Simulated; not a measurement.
# Tb6Ge10, r2SCAN: a self-consistent calculation at fixed positions

Program: an electronic-structure code (development build), plane waves with its own PAW datasets. The cell is a known structure type with other elements put in, then strained and with its atoms displaced. It was generated, and needn't be a real material.

## Input

Lengths are in Å, energies in eV and positions fractional. Keys for the starting density, mixing and convergence are left out.

```yaml
crystal:
  lattice:
    - [-5.965669, 0.035619, -0.037438]
    - [3.027399, 0.054449, 7.107889]
    - [2.929432, 8.495341, 0.109732]
  atoms:
    - { symbol: Tb, position: [0.971766, 0.975431, 0.000789] }
    - { symbol: Tb, position: [0.245045, 0.499591, 0.503739] }
    - { symbol: Tb, position: [0.556821, 0.521139, 0.178846] }
    - { symbol: Tb, position: [0.895518, 0.509838, 0.826665] }
    - { symbol: Tb, position: [0.346905, 0.99352, 0.662915] }
    - { symbol: Tb, position: [0.636157, 0.01449, 0.329442] }
    - { symbol: Ge, position: [0.461002, 0.903138, 0.99562] }
    - { symbol: Ge, position: [0.711087, 0.390513, 0.508337] }
    - { symbol: Ge, position: [0.923069, 0.293686, 0.123231] }
    - { symbol: Ge, position: [0.402224, 0.305749, 0.873522] }
    - { symbol: Ge, position: [0.805397, 0.848821, 0.656501] }
    - { symbol: Ge, position: [0.073255, 0.838582, 0.345068] }
    - { symbol: Ge, position: [0.199375, 0.713619, 0.148378] }
    - { symbol: Ge, position: [0.47522, 0.648929, 0.814178] }
    - { symbol: Ge, position: [0.918283, 0.177023, 0.679605] }
    - { symbol: Ge, position: [0.238205, 0.173398, 0.316541] }
kpoints:
  mp_grid: { grid: [4, 3, 2], shift: [0.0, 0.5, 0.0] }
magnetization:
  spin_polarized: false
scf:
  occupations: { method: fermi_dirac }
  lower_state_search: standard
hamiltonian:
  pseudopotentials: { kind: paw }
  xc: r2scan
basis:
  ecutwfc: 500
```

## Result

- Free energy: -102747.3600 eV per cell, -6421.7100 eV per atom (its zero depends on the PAW datasets)
- Valence electrons: 254
- Spin: not polarised

Electrons near each atom are the smooth valence density's integral over a sphere (radii in Å: Tb 1.40, Ge 1.40). The spheres may overlap, only waves up to 11 Å⁻¹ are summed, and the values aren't ionic charges.

| Atom | Electrons |
|---|---|
| Tb 1 | 16.88 |
| Tb 2 | 16.75 |
| Tb 3 | 16.76 |
| Tb 4 | 16.83 |
| Tb 5 | 16.78 |
| Tb 6 | 16.81 |
| Ge 7 | 13.12 |
| Ge 8 | 13.05 |
| Ge 9 | 12.94 |
| Ge 10 | 12.96 |
| Ge 11 | 13.10 |
| Ge 12 | 13.14 |
| Ge 13 | 13.23 |
| Ge 14 | 13.11 |
| Ge 15 | 13.18 |
| Ge 16 | 13.19 |

Long-wave Fourier components of the smooth valence density, as its integral over the cell times exp(-iG·r), in electrons:

| h k l | d, Å | Re | Im |
|---|---|---|---|
| 0 0 1 | 8.511 | 4.23 | 2.38 |
| 0 1 0 | 7.088 | 8.07 | 1.05 |
| 0 1 1 | 5.504 | -0.69 | 5.41 |
| 0 1 -1 | 5.391 | -1.12 | 16.8 |
| 1 -1 0 | 5.259 | -0.20 | 3.98 |
| 1 -1 -1 | 5.248 | 7.57 | -0.93 |
| 1 0 0 | 5.240 | -1.12 | -4.87 |
| 1 0 -1 | 5.181 | 11.4 | 2.55 |
| 0 0 2 | 4.256 | -14.7 | -4.48 |
| 1 0 1 | 3.978 | -11.6 | -0.08 |
| 1 -1 1 | 3.964 | 2.63 | 5.54 |
| 1 -1 -2 | 3.951 | -24.4 | -2.23 |
| 1 0 -2 | 3.901 | -1.71 | 7.85 |
| 0 1 2 | 3.683 | 1.16 | -5.97 |

This state isn't known to be the ground state.
